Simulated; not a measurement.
# LuN, r2SCAN: a self-consistent calculation at fixed positions

Program: an electronic-structure code (development build), plane waves with its own PAW datasets. The cell is a known structure type with other elements put in, at an estimated volume, with no exact symmetry. It was generated, and needn't be a real material.

## Input

Lengths are in Å, energies in eV and positions fractional. Keys for the starting density, mixing and convergence are left out.

```yaml
crystal:
  lattice:
    - [-0.00331508, 2.3594213, 2.36567274]
    - [2.35279817, -0.00152293, 2.36388059]
    - [2.34985077, 2.35468174, 0.00142448]
  atoms:
    - { symbol: Lu, position: [0.036315, 0.941681, 0.982332] }
    - { symbol: "N", position: [0.474782, 0.51916, 0.491108] }
kpoints:
  mp_grid: { grid: [7, 7, 7], shift: [0.0, 0.0, 0.0] }
magnetization:
  spin_polarized: false
scf:
  occupations: { method: fermi_dirac }
  lower_state_search: "off"
hamiltonian:
  pseudopotentials: { kind: paw }
  xc: r2scan
basis:
  ecutwfc: 500
```

## Result

- Free energy: -15132.5503 eV per cell, -7566.2751 eV per atom (its zero depends on the PAW datasets)
- Energy extrapolated to zero smearing: -15132.5503 eV per cell
- Valence electrons: 30
- k-points at the start of the run: 172
- Spin: not polarised

Electrons near each atom are the smooth valence density's integral over a sphere (radii in Å: Lu 1.40, N 1.02). The spheres may overlap, only waves up to 11 Å⁻¹ are summed, and the values aren't ionic charges.

| Atom | Electrons |
|---|---|
| Lu 1 | 23.24 |
| N 2 | 4.98 |

Long-wave Fourier components of the smooth valence density, as the integral over the cell of the density times exp(-iG·r), in electrons:

| h k l | d, Å | Re | Im |
|---|---|---|---|
| 1 0 0 | 2.727 | 12.6 | -4.20 |
| 0 1 0 | 2.724 | 12.0 | 6.23 |
| 1 1 1 | 2.722 | 12.5 | 3.70 |
| 0 0 1 | 2.720 | 12.9 | 1.62 |
| 1 1 0 | 2.364 | 17.3 | 2.12 |
| 1 0 1 | 2.358 | 17.2 | -1.10 |
| 0 1 1 | 2.353 | 15.7 | 6.48 |
| 2 1 1 | 1.671 | 11.4 | 0.56 |
| 0 1 -1 | 1.668 | 11.1 | 2.30 |
| 1 0 -1 | 1.668 | 10.8 | -3.19 |
| 1 -1 0 | 1.668 | 9.65 | -5.24 |
| 1 2 1 | 1.668 | 9.57 | 5.76 |
| 1 1 2 | 1.663 | 10.7 | 3.72 |
| 2 1 0 | 1.426 | 7.00 | -0.84 |

This state isn't known to be the ground state.
